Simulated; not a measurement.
# F6CaBa2W, LDA with spin-orbit coupling: a self-consistent calculation at fixed positions

Program: an electronic-structure code (development build), plane waves with its own PAW datasets. The cell is a known structure type with other elements put in, at an estimated volume. It was generated, and needn't be a real material.

## Input

Lengths are in Å, energies in eV and positions fractional. Keys for the starting density, mixing and convergence are left out.

```yaml
crystal:
  lattice:
    - [0.0, 6.16988, 0.0]
    - [6.16988, 0.0, 0.0]
    - [3.08494, 3.08494, -4.368338]
  atoms:
    - { symbol: F, position: [0.275, 0.211, 0.0] }
    - { symbol: F, position: [0.211, 0.725, 0.0] }
    - { symbol: F, position: [0.725, 0.789, 0.0] }
    - { symbol: F, position: [0.789, 0.275, 0.0] }
    - { symbol: Ca, position: [0.5, 0.5, 0.0] }
    - { symbol: Ba, position: [0.75, 0.25, 0.5] }
    - { symbol: Ba, position: [0.25, 0.75, 0.5] }
    - { symbol: W, position: [0.0, 0.0, 0.0] }
    - { symbol: F, position: [0.223, 0.223, 0.554] }
    - { symbol: F, position: [0.777, 0.777, 0.446] }
kpoints:
  mp_grid: { grid: [4, 4, 4], shift: [0.0, 0.0, 0.0] }
magnetization:
  noncollinear: true
  spin_orbit: true
scf:
  occupations: { method: fermi_dirac }
hamiltonian:
  pseudopotentials: { kind: paw_fr }
  xc: lda
basis:
  ecutwfc: 420
```

## Result

- Free energy: -28263.2022 eV per cell, -2826.3202 eV per atom (its zero depends on the PAW datasets)
- Energy extrapolated to zero smearing: -28263.0633 eV per cell
- Valence electrons: 86
- k-points at the start of the run: 64 (the crystal's symmetry wasn't imposed)
- Spin: spinor wavefunctions, with every site's spin moment under 0.01 μB

Electrons near each atom are the smooth valence density's integral over a sphere (radii in Å: F 0.96, Ca 1.40, Ba 1.40, W 1.40). The spheres may overlap, only waves up to 11 Å⁻¹ are summed, and the values aren't ionic charges.

| Atom | Electrons |
|---|---|
| F 1 | 6.70 |
| F 2 | 6.70 |
| F 3 | 6.70 |
| F 4 | 6.70 |
| Ca 5 | 8.68 |
| Ba 6 | 7.37 |
| Ba 7 | 7.37 |
| W 8 | 12.94 |
| F 9 | 6.74 |
| F 10 | 6.74 |

Long-wave Fourier components of the smooth valence density, as its integral over the cell times exp(-iG·r), in electrons:

| h k l | d, Å | Re | Im |
|---|---|---|---|
| 0 1 0 | 5.040 | 6.46 | 0.00 |
| 0 1 1 | 5.040 | 6.46 | 0.00 |
| 1 0 0 | 5.040 | 6.46 | 0.00 |
| 1 0 1 | 5.040 | 6.46 | 0.00 |
| 0 0 1 | 4.368 | 19.2 | 0.00 |
| 1 1 1 | 4.363 | 17.5 | 0.00 |
| 1 -1 0 | 4.363 | 17.5 | 0.00 |
| 1 1 0 | 3.087 | 9.38 | 0.00 |
| 1 1 2 | 3.087 | 9.38 | 0.00 |
| 1 -1 1 | 3.087 | 9.38 | 0.00 |
| 1 -1 -1 | 3.087 | 9.38 | 0.00 |
| 0 2 1 | 3.085 | 11.3 | 0.00 |
| 2 0 1 | 3.085 | 11.3 | 0.00 |
| 0 1 2 | 2.634 | -2.72 | 0.00 |

A later search on this cell and these settings reached a lower state, so the state above isn't the ground state.
